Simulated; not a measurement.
# Er2Ir4, r2SCAN +U: a self-consistent calculation at fixed positions

Program: an electronic-structure code (development build), plane waves with its own PAW datasets. The cell matches entry 1524289 of the Crystallography Open Database, at 1.041 times its volume per atom.

## Input

Lengths are in Å, energies in eV and positions fractional. Keys for the starting density, mixing and convergence are left out.

```yaml
crystal:
  lattice:
    - [0.0, 3.78666884, 3.78666884]
    - [3.78666884, 0.0, 3.78666884]
    - [3.78666884, 3.78666884, 0.0]
  atoms:
    - { symbol: Er, position: [0.0, 0.0, 0.0] }
    - { symbol: Er, position: [0.25, 0.25, 0.25] }
    - { symbol: Ir, position: [0.625, 0.625, 0.625] }
    - { symbol: Ir, position: [0.125, 0.625, 0.625] }
    - { symbol: Ir, position: [0.625, 0.625, 0.125] }
    - { symbol: Ir, position: [0.625, 0.125, 0.625] }
kpoints:
  mp_grid: { grid: [4, 4, 4], shift: [0.0, 0.0, 0.0] }
magnetization:
  spin_polarized: true
scf:
  occupations: { method: fermi_dirac }
hamiltonian:
  pseudopotentials: { kind: paw }
  xc: r2scan
  hubbard:
    projectors: all-electron-ortho-atomic
    sites: [{ species: Er, l: f, u_eff: 2.53 }]
basis:
  ecutwfc: 500
```

## Result

- Free energy: -71999.2032 eV per cell, -11999.8672 eV per atom (its zero depends on the PAW datasets)
- Energy extrapolated to zero smearing: -71999.1367 eV per cell
- Valence electrons: 112
- k-points at the start of the run: 36 (the crystal's symmetry wasn't imposed)
- Spin: collinear
- Total spin moment of the cell: about 6.0 μB

Electrons near each atom are the smooth valence density's integral over a sphere (radii in Å: Er 1.40, Ir 1.40). The spheres may overlap, only waves up to 11 Å⁻¹ are summed, and the values aren't ionic charges. The spin moments are the program's own, from other spheres that don't overlap.

| Atom | Electrons | Spin moment, μB |
|---|---|---|
| Er 1 | 19.84 | 3.04 |
| Er 2 | 19.84 | 3.04 |
| Ir 3 | 16.15 | -0.05 |
| Ir 4 | 16.15 | -0.05 |
| Ir 5 | 16.15 | -0.05 |
| Ir 6 | 16.15 | -0.05 |

Long-wave Fourier components of the smooth valence density, as its integral over the cell times exp(-iG·r), in electrons:

| h k l | d, Å | Re | Im |
|---|---|---|---|
| 0 0 1 | 4.372 | -1.05 | 1.05 |
| 0 1 0 | 4.372 | -1.05 | 1.05 |
| 1 0 0 | 4.372 | -1.05 | 1.05 |
| 1 1 1 | 4.372 | -1.05 | -1.05 |
| 1 2 1 | 2.678 | 26.3 | 0.00 |
| 2 1 1 | 2.678 | 26.3 | 0.00 |
| 0 1 -1 | 2.678 | 26.3 | 0.00 |
| 1 0 -1 | 2.678 | 26.3 | 0.00 |
| 1 1 2 | 2.678 | 26.3 | 0.00 |
| 1 -1 0 | 2.678 | 26.3 | 0.00 |
| 1 1 -1 | 2.283 | 21.7 | -21.7 |
| 1 2 0 | 2.283 | 21.7 | 21.7 |
| 1 2 2 | 2.283 | 21.7 | -21.7 |
| 2 1 0 | 2.283 | 21.7 | 21.7 |

This state isn't known to be the ground state. An open f shell has many self-consistent states, and a run often ends in a higher one.
